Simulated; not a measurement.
# Cs2P2Ag2Br2, PBE: a self-consistent calculation at fixed positions

Program: an electronic-structure code (development build), plane waves with its own PAW datasets. The cell is a known structure type with other elements put in, then strained and with its atoms displaced. It was generated, and needn't be a real material.

## Input

Lengths are in Å, energies in eV and positions fractional. Keys for the starting density, mixing and convergence are left out.

```yaml
crystal:
  lattice:
    - [4.424331, -0.097349, 0.011726]
    - [2.369956, -7.31644, -0.050818]
    - [-0.01854, -0.055289, -7.095562]
  atoms:
    - { symbol: Cs, position: [0.418901, 0.196038, 0.257718] }
    - { symbol: Cs, position: [0.599881, 0.763238, 0.746128] }
    - { symbol: P, position: [0.319431, 0.40184, 0.750155] }
    - { symbol: P, position: [0.667259, 0.60698, 0.250572] }
    - { symbol: Ag, position: [0.917819, 0.233373, 0.73417] }
    - { symbol: Ag, position: [0.115004, 0.757684, 0.240231] }
    - { symbol: Br, position: [0.968292, 0.004056, 0.508323] }
    - { symbol: Br, position: [0.973778, 0.999885, 0.016457] }
kpoints:
  mp_grid: { grid: [4, 3, 3], shift: [0.0, 0.0, 0.0] }
magnetization:
  spin_polarized: false
scf:
  occupations: { method: fermi_dirac }
  lower_state_search: "off"
hamiltonian:
  pseudopotentials: { kind: paw }
  xc: pbe
basis:
  ecutwfc: 420
```

## Result

- Free energy: -33599.9535 eV per cell, -4199.9942 eV per atom (its zero depends on the PAW datasets)
- Energy extrapolated to zero smearing: -33599.8243 eV per cell
- Valence electrons: 80
- k-points at the start of the run: 19
- Spin: not polarised

Electrons near each atom are the smooth valence density's integral over a sphere (radii in Å: Cs 1.40, P 1.39, Ag 1.40, Br 1.40). The spheres may overlap, only waves up to 11 Å⁻¹ are summed, and the values aren't ionic charges.

| Atom | Electrons |
|---|---|
| Cs 1 | 6.77 |
| Cs 2 | 6.74 |
| P 3 | 4.15 |
| P 4 | 4.22 |
| Ag 5 | 18.19 |
| Ag 6 | 18.26 |
| Br 7 | 6.33 |
| Br 8 | 6.31 |

Long-wave Fourier components of the smooth valence density, as its integral over the cell times exp(-iG·r), in electrons:

| h k l | d, Å | Re | Im |
|---|---|---|---|
| 0 1 0 | 7.262 | 10.9 | 0.48 |
| 0 0 1 | 7.095 | -1.22 | -0.35 |
| 0 1 1 | 5.115 | 24.8 | 1.88 |
| 0 1 -1 | 5.035 | -25.2 | 3.77 |
| 1 1 0 | 4.282 | 20.4 | -0.45 |
| 1 0 0 | 4.179 | 22.2 | -0.58 |
| 1 1 -1 | 3.668 | -22.8 | 3.20 |
| 1 1 1 | 3.664 | 22.7 | 0.18 |
| 0 2 0 | 3.631 | -26.2 | -3.75 |
| 1 0 -1 | 3.616 | 16.0 | -3.27 |
| 1 0 1 | 3.585 | -16.6 | 0.54 |
| 0 0 2 | 3.547 | -33.0 | -5.43 |
| 1 2 0 | 3.338 | -5.59 | 2.76 |
| 0 2 1 | 3.253 | -2.02 | 0.22 |

This state isn't known to be the ground state.
